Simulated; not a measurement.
# As4Li4Ti4O2, PBE +U: a self-consistent calculation at fixed positions

Program: an electronic-structure code (development build), plane waves with its own PAW datasets. The cell is a known structure type with other elements put in, at an estimated volume. It was generated, and needn't be a real material.

## Input

Lengths are in Å, energies in eV and positions fractional. Keys for the starting density, mixing and convergence are left out.

```yaml
crystal:
  lattice:
    - [3.77027217, 3.77027217, 0.0]
    - [5.65540825, 1.88513608, -7.51672236]
    - [1.88513608, 5.65540825, -7.51672236]
  atoms:
    - { symbol: As, position: [0.24298, 0.87851, 0.87851] }
    - { symbol: As, position: [0.74298, 0.37851, 0.37851] }
    - { symbol: As, position: [0.25702, 0.62149, 0.62149] }
    - { symbol: As, position: [0.75702, 0.12149, 0.12149] }
    - { symbol: Li, position: [0.1376, 0.1812, 0.1812] }
    - { symbol: Li, position: [0.6376, 0.6812, 0.6812] }
    - { symbol: Li, position: [0.3624, 0.3188, 0.3188] }
    - { symbol: Li, position: [0.8624, 0.8188, 0.8188] }
    - { symbol: Ti, position: [0.25, 0.75, 0.25], spin: 1.0 }
    - { symbol: Ti, position: [0.75, 0.25, 0.75], spin: 1.0 }
    - { symbol: Ti, position: [0.25, 0.25, 0.75], spin: 1.0 }
    - { symbol: Ti, position: [0.75, 0.75, 0.25], spin: -1.0 }
    - { symbol: O, position: [0.0, 0.5, 0.5] }
    - { symbol: O, position: [0.5, 0.0, 0.0] }
kpoints:
  mp_grid: { grid: [4, 4, 4], shift: [0.0, 0.0, 0.0] }
magnetization:
  spin_polarized: true
scf:
  occupations: { method: fermi_dirac }
hamiltonian:
  pseudopotentials: { kind: paw }
  xc: pbe
  hubbard:
    projectors: all-electron-ortho-atomic
    sites: [{ species: Ti, l: d, u: 2.84, j: 0.85 }]
basis:
  ecutwfc: 420
```

## Result

- Free energy: -31380.5823 eV per cell, -2241.4702 eV per atom (its zero depends on the PAW datasets)
- Energy extrapolated to zero smearing: -31380.5416 eV per cell
- Valence electrons: 132
- k-points at the start of the run: 24
- Spin: collinear
- Total spin moment of the cell: about 0.0 μB

Electrons near each atom are the smooth valence density's integral over a sphere (radii in Å: As 1.40, Li 1.40, Ti 1.40, O 0.95). The spheres may overlap, only waves up to 11 Å⁻¹ are summed, and the values aren't ionic charges. The spin moments are the program's own, from other spheres that don't overlap.

| Atom | Electrons | Spin moment, μB |
|---|---|---|
| As 1 | 14.29 | 0.00 |
| As 2 | 14.29 | 0.00 |
| As 3 | 14.29 | 0.00 |
| As 4 | 14.29 | 0.00 |
| Li 5 | 2.55 | 0.00 |
| Li 6 | 2.55 | 0.00 |
| Li 7 | 2.55 | 0.00 |
| Li 8 | 2.55 | 0.00 |
| Ti 9 | 11.87 | -0.16 |
| Ti 10 | 11.87 | -0.16 |
| Ti 11 | 11.87 | 0.16 |
| Ti 12 | 11.87 | 0.16 |
| O 13 | 5.98 | 0.00 |
| O 14 | 5.98 | 0.00 |

Long-wave Fourier components of the smooth valence density, as its integral over the cell times exp(-iG·r), in electrons:

| h k l | d, Å | Re | Im |
|---|---|---|---|
| 0 1 1 | 7.517 | 50.6 | 0.00 |
| 0 2 2 | 3.758 | -3.22 | 0.00 |
| 1 0 1 | 3.657 | 19.8 | 0.00 |
| 1 1 0 | 3.657 | 19.8 | 0.00 |
| 1 2 1 | 3.657 | 19.8 | 0.00 |
| 1 1 2 | 3.657 | 19.8 | 0.00 |
| 1 0 -1 | 3.013 | -28.5 | 0.00 |
| 1 2 3 | 3.013 | -28.5 | 0.00 |
| 1 3 2 | 3.013 | -28.5 | 0.00 |
| 1 -1 0 | 3.013 | -28.5 | 0.00 |
| 2 2 2 | 2.666 | 25.7 | 0.00 |
| 0 1 -1 | 2.666 | 25.7 | 0.00 |
| 2 3 3 | 2.513 | -19.9 | 0.00 |
| 0 2 0 | 2.513 | -19.9 | 0.00 |

This state isn't known to be the ground state.
